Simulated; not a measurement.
# Rb2H6Si6, a composed functional: a self-consistent calculation at fixed positions

Program: an electronic-structure code (development build), plane waves with its own PAW datasets. The cell is a known structure type with other elements put in, at an estimated volume. It was generated, and needn't be a real material.

## Input

Lengths are in Å, energies in eV and positions fractional. Keys for the starting density, mixing and convergence are left out.

```yaml
crystal:
  lattice:
    - [0.0, 5.231328, 5.231328]
    - [5.231328, 0.0, 5.231328]
    - [5.231328, 5.231328, 0.0]
  atoms:
    - { symbol: Rb, position: [0.25, 0.25, 0.25] }
    - { symbol: Rb, position: [0.75, 0.75, 0.75] }
    - { symbol: H, position: [0.7565, 0.2435, 0.2435] }
    - { symbol: H, position: [0.2435, 0.7565, 0.2435] }
    - { symbol: H, position: [0.2435, 0.7565, 0.7565] }
    - { symbol: H, position: [0.7565, 0.2435, 0.7565] }
    - { symbol: H, position: [0.2435, 0.2435, 0.7565] }
    - { symbol: H, position: [0.7565, 0.7565, 0.2435] }
    - { symbol: Si, position: [0.8726, 0.1274, 0.1274] }
    - { symbol: Si, position: [0.1274, 0.8726, 0.1274] }
    - { symbol: Si, position: [0.1274, 0.8726, 0.8726] }
    - { symbol: Si, position: [0.8726, 0.1274, 0.8726] }
    - { symbol: Si, position: [0.1274, 0.1274, 0.8726] }
    - { symbol: Si, position: [0.8726, 0.8726, 0.1274] }
kpoints:
  mp_grid: { grid: [3, 3, 3], shift: [0.0, 0.0, 0.0] }
magnetization:
  spin_polarized: false
scf:
  occupations: { method: fermi_dirac, width: 0.0352 }
  lower_state_search: "off"
hamiltonian:
  pseudopotentials: { kind: paw }
  xc: { exchange: r2scan, correlation: pbe }
basis:
  ecutwfc: 500
```

## Result

- Free energy: -10450.4822 eV per cell, -746.4630 eV per atom (its zero depends on the PAW datasets)
- Energy extrapolated to zero smearing: -10450.4577 eV per cell
- Valence electrons: 48
- k-points at the start of the run: 4
- Spin: not polarised

Electrons near each atom are the smooth valence density's integral over a sphere (radii in Å: Rb 1.40, H 0.66, Si 1.40). The spheres may overlap, only waves up to 11 Å⁻¹ are summed, and the values aren't ionic charges.

| Atom | Electrons |
|---|---|
| Rb 1 | 7.46 |
| Rb 2 | 7.46 |
| H 3 | 0.91 |
| H 4 | 0.91 |
| H 5 | 0.91 |
| H 6 | 0.91 |
| H 7 | 0.91 |
| H 8 | 0.91 |
| Si 9 | 5.97 |
| Si 10 | 5.97 |
| Si 11 | 5.97 |
| Si 12 | 5.97 |
| Si 13 | 5.97 |
| Si 14 | 5.97 |

Long-wave Fourier components of the smooth valence density, as its integral over the cell times exp(-iG·r), in electrons:

| h k l | d, Å | Re | Im |
|---|---|---|---|
| 0 0 1 | 6.041 | 12.8 | 0.00 |
| 0 1 0 | 6.041 | 12.8 | 0.00 |
| 1 0 0 | 6.041 | 12.8 | 0.00 |
| 1 1 1 | 6.041 | 12.8 | 0.00 |
| 0 1 1 | 5.231 | -0.54 | 0.00 |
| 1 0 1 | 5.231 | -0.54 | 0.00 |
| 1 1 0 | 5.231 | -0.54 | 0.00 |
| 0 1 -1 | 3.699 | 12.3 | 0.00 |
| 1 0 -1 | 3.699 | 12.3 | 0.00 |
| 1 1 2 | 3.699 | 12.3 | 0.00 |
| 1 2 1 | 3.699 | 12.3 | 0.00 |
| 1 -1 0 | 3.699 | 12.3 | 0.00 |
| 2 1 1 | 3.699 | 12.3 | 0.00 |
| 0 1 2 | 3.155 | 1.90 | 0.00 |

This state isn't known to be the ground state.
